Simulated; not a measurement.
# I6Tl2Pb2, a composed functional: a self-consistent calculation at fixed positions

Program: an electronic-structure code (development build), plane waves with its own PAW datasets. The cell matches entry 7221381 of the Crystallography Open Database, at 1.008 times its volume per atom.

## Input

Lengths are in Å, energies in eV and positions fractional. Keys for the starting density, mixing and convergence are left out.

```yaml
crystal:
  lattice:
    - [4.637212, 0.0, 0.0]
    - [2.318606, -7.462151, 0.0]
    - [0.0, 0.0, -11.888307]
  atoms:
    - { symbol: I, position: [0.9224, 0.1552, 0.75] }
    - { symbol: I, position: [0.0776, 0.8448, 0.25] }
    - { symbol: Tl, position: [0.2489, 0.5022, 0.75] }
    - { symbol: Tl, position: [0.7511, 0.4978, 0.25] }
    - { symbol: I, position: [0.6436, 0.7128, 0.9435] }
    - { symbol: I, position: [0.3564, 0.2872, 0.4435] }
    - { symbol: I, position: [0.3564, 0.2872, 0.0565] }
    - { symbol: I, position: [0.6436, 0.7128, 0.5565] }
    - { symbol: Pb, position: [0.0, 0.0, 0.0] }
    - { symbol: Pb, position: [0.0, 0.0, 0.5] }
kpoints:
  mp_grid: { grid: [2, 1, 1], shift: [0, 0, 0] }
magnetization:
  spin_polarized: false
scf:
  occupations: { method: gaussian, width: 0.1817 }
hamiltonian:
  pseudopotentials: { kind: paw }
  xc: { preset: r2scan0, exx: 0.138 }
basis:
  ecutwfc: 500
```

## Result

The hybrid ran on the mesh above. Its free energy and density were then corrected to a 4×3×2 mesh, by adding the change that an r2SCAN run showed between the two meshes.

- Free energy: -91929.4367 eV per cell, -9192.9437 eV per atom (its zero depends on the PAW datasets)
- Valence electrons: 156
- k-points at the start of the run: 2
- Spin: not polarised

Electrons near each atom are the smooth valence density's integral over a sphere (radii in Å: I 1.40, Tl 1.40, Pb 1.40). The spheres may overlap, only waves up to 11 Å⁻¹ are summed, and the values aren't ionic charges.

| Atom | Electrons |
|---|---|
| I 1 | 15.11 |
| I 2 | 15.11 |
| Tl 3 | 11.12 |
| Tl 4 | 11.12 |
| I 5 | 15.10 |
| I 6 | 15.10 |
| I 7 | 15.10 |
| I 8 | 15.10 |
| Pb 9 | 11.79 |
| Pb 10 | 11.79 |

Long-wave Fourier components of the smooth valence density, as its integral over the cell times exp(-iG·r), in electrons:

| h k l | d, Å | Re | Im |
|---|---|---|---|
| 0 1 0 | 7.462 | 4.69 | 0.00 |
| 0 1 1 | 6.320 | 4.21 | 0.00 |
| 0 1 -1 | 6.320 | -4.21 | 0.00 |
| 0 0 2 | 5.944 | 16.6 | 0.00 |
| 0 1 2 | 4.649 | 15.2 | 0.00 |
| 0 1 -2 | 4.649 | 15.2 | 0.00 |
| 1 0 0 | 4.428 | 10.6 | 0.00 |
| 1 1 0 | 4.428 | 10.6 | 0.00 |
| 1 0 1 | 4.150 | -7.75 | 0.00 |
| 1 0 -1 | 4.150 | 7.75 | 0.00 |
| 1 1 1 | 4.150 | 7.75 | 0.00 |
| 1 1 -1 | 4.150 | -7.75 | 0.00 |
| 0 2 0 | 3.731 | -16.8 | 0.00 |
| 0 2 1 | 3.560 | 29.1 | 0.00 |

This state isn't known to be the ground state.
